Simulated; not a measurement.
# Ce3GaBr3, PBE: a self-consistent calculation at fixed positions

Program: an electronic-structure code (development build), plane waves with its own PAW datasets. The cell is strained, with displaced atoms. It was generated, and needn't be a real material.

## Input

Lengths are in Å, energies in eV and positions fractional. Keys for the starting density, mixing and convergence are left out.

```yaml
crystal:
  lattice:
    - [5.84816, 0.064391, -0.118797]
    - [0.064391, 6.135077, -0.172537]
    - [-0.118797, -0.172537, 5.855213]
  atoms:
    - { symbol: Ce, position: [0.490614, 0.490546, 1.5e-05] }
    - { symbol: Ce, position: [0.002896, 0.487815, 0.496633] }
    - { symbol: Ce, position: [0.494693, 0.002787, 0.495483] }
    - { symbol: Ga, position: [0.513702, 0.495053, 0.501286] }
    - { symbol: Br, position: [0.510025, 0.998811, 0.011741] }
    - { symbol: Br, position: [0.002049, 0.493777, 0.991269] }
    - { symbol: Br, position: [0.989806, 0.004348, 0.496529] }
kpoints:
  mp_grid: { grid: [3, 3, 3], shift: [0.5, 0.5, 0.0] }
magnetization:
  spin_polarized: false
scf:
  occupations: { method: fermi_dirac }
  lower_state_search: "off"
hamiltonian:
  pseudopotentials: { kind: paw }
  xc: pbe
basis:
  ecutwfc: 420
```

## Result

- Free energy: -31867.5857 eV per cell, -4552.5122 eV per atom (its zero depends on the PAW datasets)
- Energy extrapolated to zero smearing: -31867.1719 eV per cell
- Valence electrons: 70
- k-points at the start of the run: 14
- Spin: not polarised

Electrons near each atom are the smooth valence density's integral over a sphere (radii in Å: Ce 1.40, Ga 1.40, Br 1.40). The spheres may overlap, only waves up to 11 Å⁻¹ are summed, and the values aren't ionic charges.

| Atom | Electrons |
|---|---|
| Ce 1 | 9.37 |
| Ce 2 | 9.36 |
| Ce 3 | 9.37 |
| Ga 4 | 12.22 |
| Br 5 | 6.18 |
| Br 6 | 6.21 |
| Br 7 | 6.18 |

Long-wave Fourier components of the smooth valence density, as its integral over the cell times exp(-iG·r), in electrons:

| h k l | d, Å | Re | Im |
|---|---|---|---|
| 0 1 0 | 6.126 | -15.5 | -2.15 |
| 0 0 1 | 5.845 | -15.4 | -0.59 |
| 1 0 0 | 5.844 | -15.3 | 0.64 |
| 0 1 -1 | 4.354 | -0.94 | 1.44 |
| 1 1 0 | 4.271 | -0.82 | 0.05 |
| 1 0 -1 | 4.217 | -0.72 | -1.51 |
| 1 -1 0 | 4.187 | -0.64 | 0.01 |
| 0 1 1 | 4.114 | -0.50 | -0.23 |
| 1 0 1 | 4.053 | -0.38 | -0.58 |
| 1 1 -1 | 3.567 | -3.52 | 1.31 |
| 1 -1 1 | 3.421 | -3.48 | 1.35 |
| 1 -1 -1 | 3.387 | -3.54 | 0.64 |
| 1 1 1 | 3.341 | -3.62 | 1.91 |
| 0 2 0 | 3.063 | 32.3 | 1.85 |

This state isn't known to be the ground state.
